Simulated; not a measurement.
# Pd4Ta2Na2, a composed functional: a self-consistent calculation at fixed positions

Program: an electronic-structure code (development build), plane waves with its own PAW datasets. The cell is a known structure type with other elements put in, at an estimated volume. It was generated, and needn't be a real material.

## Input

Lengths are in Å, energies in eV and positions fractional. Keys for the starting density, mixing and convergence are left out.

```yaml
crystal:
  lattice:
    - [0.0, 4.748018, 0.0]
    - [4.748018, 0.0, 0.0]
    - [2.374009, 2.374009, -5.358087]
  atoms:
    - { symbol: Pd, position: [0.219, 0.219, 0.562] }
    - { symbol: Pd, position: [0.969, 0.469, 0.062] }
    - { symbol: Pd, position: [0.531, 0.031, 0.938] }
    - { symbol: Pd, position: [0.781, 0.781, 0.438] }
    - { symbol: Ta, position: [0.0, 0.0, 0.0] }
    - { symbol: Ta, position: [0.75, 0.25, 0.5] }
    - { symbol: Na, position: [0.5, 0.5, 0.0] }
    - { symbol: Na, position: [0.25, 0.75, 0.5] }
kpoints:
  mp_grid: { grid: [3, 3, 2], shift: [0, 0, 0] }
magnetization:
  spin_polarized: false
scf:
  occupations: { method: fermi_dirac, width: 0.1191 }
hamiltonian:
  pseudopotentials: { kind: paw }
  xc: { exchange: pbe, correlation: pbe, exx: { coeff: 0.108 } }
basis:
  ecutwfc: 420
```

## Result

The hybrid ran on the mesh above. Its free energy and density were then corrected to a 4×4×4 mesh, by adding the change that a PBE run showed between the two meshes.

- Free energy: -50721.8501 eV per cell, -6340.2313 eV per atom (its zero depends on the PAW datasets)
- Valence electrons: 116
- k-points at the start of the run: 8
- Spin: not polarised

Electrons near each atom are the smooth valence density's integral over a sphere (radii in Å: Pd 1.40, Ta 1.40, Na 1.40). The spheres may overlap, only waves up to 11 Å⁻¹ are summed, and the values aren't ionic charges.

| Atom | Electrons |
|---|---|
| Pd 1 | 17.92 |
| Pd 2 | 17.92 |
| Pd 3 | 17.92 |
| Pd 4 | 17.92 |
| Ta 5 | 11.97 |
| Ta 6 | 11.97 |
| Na 7 | 9.08 |
| Na 8 | 9.08 |

Long-wave Fourier components of the smooth valence density, as its integral over the cell times exp(-iG·r), in electrons:

| h k l | d, Å | Re | Im |
|---|---|---|---|
| 0 1 0 | 4.341 | 7.12 | -7.12 |
| 0 1 1 | 4.341 | 7.12 | 7.12 |
| 1 0 0 | 4.341 | 7.12 | 7.12 |
| 1 0 1 | 4.341 | 7.12 | -7.12 |
| 0 1 2 | 2.854 | -12.8 | 12.8 |
| 0 1 -1 | 2.854 | -12.8 | -12.8 |
| 1 0 2 | 2.854 | -12.8 | -12.8 |
| 1 0 -1 | 2.854 | -12.8 | 12.8 |
| 1 1 0 | 2.845 | -15.9 | 0.00 |
| 1 1 2 | 2.845 | -15.9 | 0.00 |
| 1 -1 1 | 2.845 | -15.9 | 0.00 |
| 1 -1 -1 | 2.845 | -15.9 | 0.00 |
| 0 0 2 | 2.679 | 53.9 | 0.00 |
| 0 2 1 | 2.374 | 58.4 | 0.00 |

This state isn't known to be the ground state.
